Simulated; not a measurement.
# Ca3Cd3Sb3, r2SCAN: a self-consistent calculation at fixed positions

Program: an electronic-structure code (development build), plane waves with its own PAW datasets. The cell is a known structure type with other elements put in, at an estimated volume. It was generated, and needn't be a real material.

## Input

Lengths are in Å, energies in eV and positions fractional. Keys for the starting density, mixing and convergence are left out.

```yaml
crystal:
  lattice:
    - [2.554556, 4.424618, 0.0]
    - [-2.554556, 4.424618, 0.0]
    - [0.0, 0.0, 11.382352]
  atoms:
    - { symbol: Ca, position: [0.0, 0.0, 0.3342] }
    - { symbol: Ca, position: [0.0, 0.0, 0.6658] }
    - { symbol: Ca, position: [0.0, 0.0, 0.0] }
    - { symbol: Cd, position: [0.6667, 0.6666, 0.208] }
    - { symbol: Cd, position: [0.6666, 0.6667, 0.792] }
    - { symbol: Cd, position: [0.3333, 0.3334, 0.5] }
    - { symbol: Sb, position: [0.3333, 0.3334, 0.1533] }
    - { symbol: Sb, position: [0.3334, 0.3333, 0.8467] }
    - { symbol: Sb, position: [0.6667, 0.6666, 0.5] }
kpoints:
  mp_grid: { grid: [4, 4, 2], shift: [0.0, 0.0, 0.5] }
magnetization:
  spin_polarized: false
scf:
  occupations: { method: fermi_dirac }
  lower_state_search: "off"
hamiltonian:
  pseudopotentials: { kind: paw }
  xc: r2scan
basis:
  ecutwfc: 500
```

## Result

- Free energy: -49771.7237 eV per cell, -5530.1915 eV per atom (its zero depends on the PAW datasets)
- Energy extrapolated to zero smearing: -49771.6571 eV per cell
- Valence electrons: 135
- k-points at the start of the run: 16
- Spin: not polarised

Electrons near each atom are the smooth valence density's integral over a sphere (radii in Å: Ca 1.40, Cd 1.40, Sb 1.40). The spheres may overlap, only waves up to 11 Å⁻¹ are summed, and the values aren't ionic charges.

| Atom | Electrons |
|---|---|
| Ca 1 | 8.35 |
| Ca 2 | 8.35 |
| Ca 3 | 8.31 |
| Cd 4 | 18.74 |
| Cd 5 | 18.74 |
| Cd 6 | 18.73 |
| Sb 7 | 13.10 |
| Sb 8 | 13.10 |
| Sb 9 | 13.11 |

Long-wave Fourier components of the smooth valence density, as its integral over the cell times exp(-iG·r), in electrons:

| h k l | d, Å | Re | Im |
|---|---|---|---|
| 0 0 1 | 11.382 | -7.31 | 0.00 |
| 0 0 2 | 5.691 | -8.96 | 0.00 |
| 0 1 0 | 4.425 | -20.3 | 4.20 |
| 1 0 0 | 4.425 | -20.3 | 4.20 |
| 1 1 0 | 4.425 | -20.3 | -4.20 |
| 0 1 1 | 4.124 | 2.96 | 0.45 |
| 0 1 -1 | 4.124 | 2.96 | 0.43 |
| 1 0 1 | 4.124 | 2.94 | 0.43 |
| 1 0 -1 | 4.124 | 2.94 | 0.46 |
| 1 1 1 | 4.124 | 2.95 | -0.44 |
| 1 1 -1 | 4.124 | 2.95 | -0.44 |
| 0 0 3 | 3.794 | -48.6 | 0.00 |
| 0 1 2 | 3.493 | 3.99 | -20.2 |
| 0 1 -2 | 3.493 | 3.99 | -20.2 |

This state isn't known to be the ground state.
